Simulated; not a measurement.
# Br2H6Ba4, a composed functional: a self-consistent calculation at fixed positions

Program: an electronic-structure code (development build), plane waves with its own PAW datasets. The cell is strained, with displaced atoms. It was generated, and needn't be a real material.

## Input

Lengths are in Å, energies in eV and positions fractional. Keys for the starting density, mixing and convergence are left out.

```yaml
crystal:
  lattice:
    - [6.854111, 3.992676, -0.022673]
    - [-2.278433, 3.981816, -0.042479]
    - [2.304631, 3.913764, 7.762032]
  atoms:
    - { symbol: Br, position: [0.257258, 0.247878, 0.504531] }
    - { symbol: Br, position: [0.742898, 0.756944, 0.49487] }
    - { symbol: H, position: [0.113807, 0.410985, 0.132261] }
    - { symbol: H, position: [0.595593, 0.955547, 0.134664] }
    - { symbol: H, position: [0.409405, 0.07563, 0.855609] }
    - { symbol: H, position: [0.895025, 0.568348, 0.861026] }
    - { symbol: H, position: [0.996862, 0.995569, 0.999487] }
    - { symbol: H, position: [0.4886, 0.480503, 0.0124] }
    - { symbol: Ba, position: [0.265771, 0.589369, 0.800471] }
    - { symbol: Ba, position: [0.758982, 0.108391, 0.799247] }
    - { symbol: Ba, position: [0.228583, 0.901558, 0.204883] }
    - { symbol: Ba, position: [0.733277, 0.401393, 0.197678] }
kpoints:
  mp_grid: { grid: [3, 4, 3], shift: [0.5, 0.5, 0.5] }
magnetization:
  spin_polarized: false
scf:
  occupations: { method: gaussian, width: 0.0902 }
  lower_state_search: "off"
hamiltonian:
  pseudopotentials: { kind: paw }
  xc: { exchange: { b88: 0.81, rpw86: 0.19 }, correlation: lyp }
basis:
  ecutwfc: 420
```

## Result

- Free energy: -29603.9055 eV per cell, -2466.9921 eV per atom (its zero depends on the PAW datasets)
- Energy extrapolated to zero smearing: -29603.9055 eV per cell
- Valence electrons: 60
- k-points at the start of the run: 18
- Spin: not polarised

Electrons near each atom are the smooth valence density's integral over a sphere (radii in Å: Br 1.40, H 0.66, Ba 1.40). The spheres may overlap, only waves up to 11 Å⁻¹ are summed, and the values aren't ionic charges.

| Atom | Electrons |
|---|---|
| Br 1 | 6.10 |
| Br 2 | 6.10 |
| H 3 | 0.67 |
| H 4 | 0.66 |
| H 5 | 0.66 |
| H 6 | 0.66 |
| H 7 | 0.61 |
| H 8 | 0.61 |
| Ba 9 | 7.32 |
| Ba 10 | 7.32 |
| Ba 11 | 7.32 |
| Ba 12 | 7.32 |

Long-wave Fourier components of the smooth valence density, as the integral over the cell of the density times exp(-iG·r), in electrons:

| h k l | d, Å | Re | Im |
|---|---|---|---|
| 0 0 1 | 7.793 | 2.55 | -0.06 |
| 1 0 0 | 7.085 | -0.79 | -0.03 |
| 1 0 1 | 7.053 | 0.56 | -0.21 |
| 0 1 0 | 4.423 | -0.02 | -0.96 |
| 0 1 1 | 4.378 | 0.12 | -1.01 |
| 1 0 -1 | 4.357 | 0.25 | 0.47 |
| 1 0 2 | 4.335 | -0.58 | 0.17 |
| 1 1 1 | 3.984 | -1.94 | -0.12 |
| 2 0 1 | 3.966 | -1.55 | -0.23 |
| 1 -1 0 | 3.958 | -1.52 | -0.20 |
| 0 0 2 | 3.897 | -6.70 | -0.04 |
| 1 1 0 | 3.575 | 2.37 | 0.72 |
| 1 -1 1 | 3.548 | -21.7 | -0.57 |
| 2 0 0 | 3.543 | -22.0 | -0.60 |

This state isn't known to be the ground state.
